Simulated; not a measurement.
# Cu5Sr, a composed functional: a self-consistent calculation at fixed positions

Program: an electronic-structure code (development build), plane waves with its own PAW datasets. The cell is strained, with displaced atoms. It was generated, and needn't be a real material.

## Input

Lengths are in Å, energies in eV and positions fractional. Keys for the starting density, mixing and convergence are left out.

```yaml
crystal:
  lattice:
    - [5.225066, -0.074445, 0.026614]
    - [-2.677004, 4.61135, -0.05074]
    - [0.020528, -0.03334, 4.05721]
  atoms:
    - { symbol: Cu, position: [0.338399, 0.680512, 0.998161] }
    - { symbol: Cu, position: [0.613153, 0.324015, 0.974895] }
    - { symbol: Sr, position: [0.976976, 0.968408, 0.001059] }
    - { symbol: Cu, position: [0.504772, 0.053713, 0.51636] }
    - { symbol: Cu, position: [0.495127, 0.51289, 0.594629] }
    - { symbol: Cu, position: [0.917014, 0.479558, 0.488649] }
kpoints:
  mp_grid: { grid: [2, 2, 3], shift: [0, 0, 0] }
magnetization:
  spin_polarized: false
scf:
  occupations: { method: gaussian, width: 0.0926 }
hamiltonian:
  pseudopotentials: { kind: paw }
  xc:
    exchange: pbe
    correlation: pbe
    exx: { coeff: 0.497, omega: 0.319 }
basis:
  ecutwfc: 420
```

## Result

The hybrid ran on the mesh above. Its free energy and density were then corrected to a 4×4×5 mesh, by adding the change that a PBE run showed between the two meshes.

- Free energy: -36664.4880 eV per cell, -6110.7480 eV per atom (its zero depends on the PAW datasets)
- Valence electrons: 105
- k-points at the start of the run: 8
- Spin: not polarised

Electrons near each atom are the smooth valence density's integral over a sphere (radii in Å: Cu 1.40, Sr 1.40). The spheres may overlap, only waves up to 11 Å⁻¹ are summed, and the values aren't ionic charges.

| Atom | Electrons |
|---|---|
| Cu 1 | 18.62 |
| Cu 2 | 18.97 |
| Sr 3 | 8.06 |
| Cu 4 | 18.80 |
| Cu 5 | 18.93 |
| Cu 6 | 18.71 |

Long-wave Fourier components of the smooth valence density, as the integral over the cell of the density times exp(-iG·r), in electrons:

| h k l | d, Å | Re | Im |
|---|---|---|---|
| 1 -1 0 | 4.592 | -21.4 | -12.3 |
| 0 1 0 | 4.572 | -25.7 | -4.81 |
| 1 0 0 | 4.481 | -34.0 | 6.01 |
| 0 0 1 | 4.057 | -7.33 | 12.4 |
| 1 -1 1 | 3.066 | 9.88 | 13.9 |
| 0 1 -1 | 3.059 | 3.16 | 14.0 |
| 1 -1 -1 | 3.015 | 7.26 | -0.31 |
| 0 1 1 | 3.010 | 6.34 | 0.07 |
| 1 0 1 | 3.008 | -0.74 | -22.3 |
| 1 0 -1 | 3.007 | 0.55 | 2.80 |
| 1 -2 0 | 2.666 | 19.7 | -3.27 |
| 2 -1 0 | 2.612 | 20.0 | -0.45 |
| 1 1 0 | 2.601 | 19.8 | 0.89 |
| 2 -2 0 | 2.296 | 18.5 | 13.1 |

This state isn't known to be the ground state.
